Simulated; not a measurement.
# TiIr, a composed functional: a self-consistent calculation at fixed positions

Program: an electronic-structure code (development build), plane waves with its own PAW datasets. The cell is a known structure type with other elements put in, at an estimated volume. It was generated, and needn't be a real material.

## Input

Lengths are in Å, energies in eV and positions fractional. Keys for the starting density, mixing and convergence are left out.

```yaml
crystal:
  lattice:
    - [3.103309, 0.0, 0.0]
    - [0.0, 3.103309, 0.0]
    - [0.0, 0.0, 3.103309]
  atoms:
    - { symbol: Ti, position: [0.5, 0.5, 0.5] }
    - { symbol: Ir, position: [0.0, 0.0, 0.0] }
kpoints:
  mp_grid: { grid: [6, 6, 6], shift: [0.0, 0.0, 0.0] }
magnetization:
  spin_polarized: false
scf:
  occupations: { method: fermi_dirac }
  lower_state_search: "off"
hamiltonian:
  pseudopotentials: { kind: paw }
  xc:
    exchange: { pbe: { weight: 1.0, kappa: 1.117, mu: 0.1993 } }
    correlation: lyp
basis:
  ecutwfc: 420
```

## Result

- Free energy: -14394.4717 eV per cell, -7197.2359 eV per atom (its zero depends on the PAW datasets)
- Energy extrapolated to zero smearing: -14394.4261 eV per cell
- Valence electrons: 29
- k-points at the start of the run: 20
- Spin: not polarised

Electrons near each atom are the smooth valence density's integral over a sphere (radii in Å: Ti 1.40, Ir 1.40). The spheres may overlap, only waves up to 11 Å⁻¹ are summed, and the values aren't ionic charges.

| Atom | Electrons |
|---|---|
| Ti 1 | 11.21 |
| Ir 2 | 16.14 |

Long-wave Fourier components of the smooth valence density, as its integral over the cell times exp(-iG·r), in electrons:

| h k l | d, Å | Re | Im |
|---|---|---|---|
| 0 0 1 | 3.103 | 2.80 | 0.00 |
| 0 1 0 | 3.103 | 2.80 | 0.00 |
| 1 0 0 | 3.103 | 2.80 | 0.00 |
| 0 1 1 | 2.194 | 12.0 | 0.00 |
| 0 1 -1 | 2.194 | 12.0 | 0.00 |
| 1 0 1 | 2.194 | 12.0 | 0.00 |
| 1 0 -1 | 2.194 | 12.0 | 0.00 |
| 1 1 0 | 2.194 | 12.0 | 0.00 |
| 1 -1 0 | 2.194 | 12.0 | 0.00 |
| 1 1 1 | 1.792 | 0.38 | 0.00 |
| 1 1 -1 | 1.792 | 0.38 | 0.00 |
| 1 -1 1 | 1.792 | 0.38 | 0.00 |
| 1 -1 -1 | 1.792 | 0.38 | 0.00 |
| 0 0 2 | 1.552 | 6.35 | 0.00 |

This state isn't known to be the ground state.
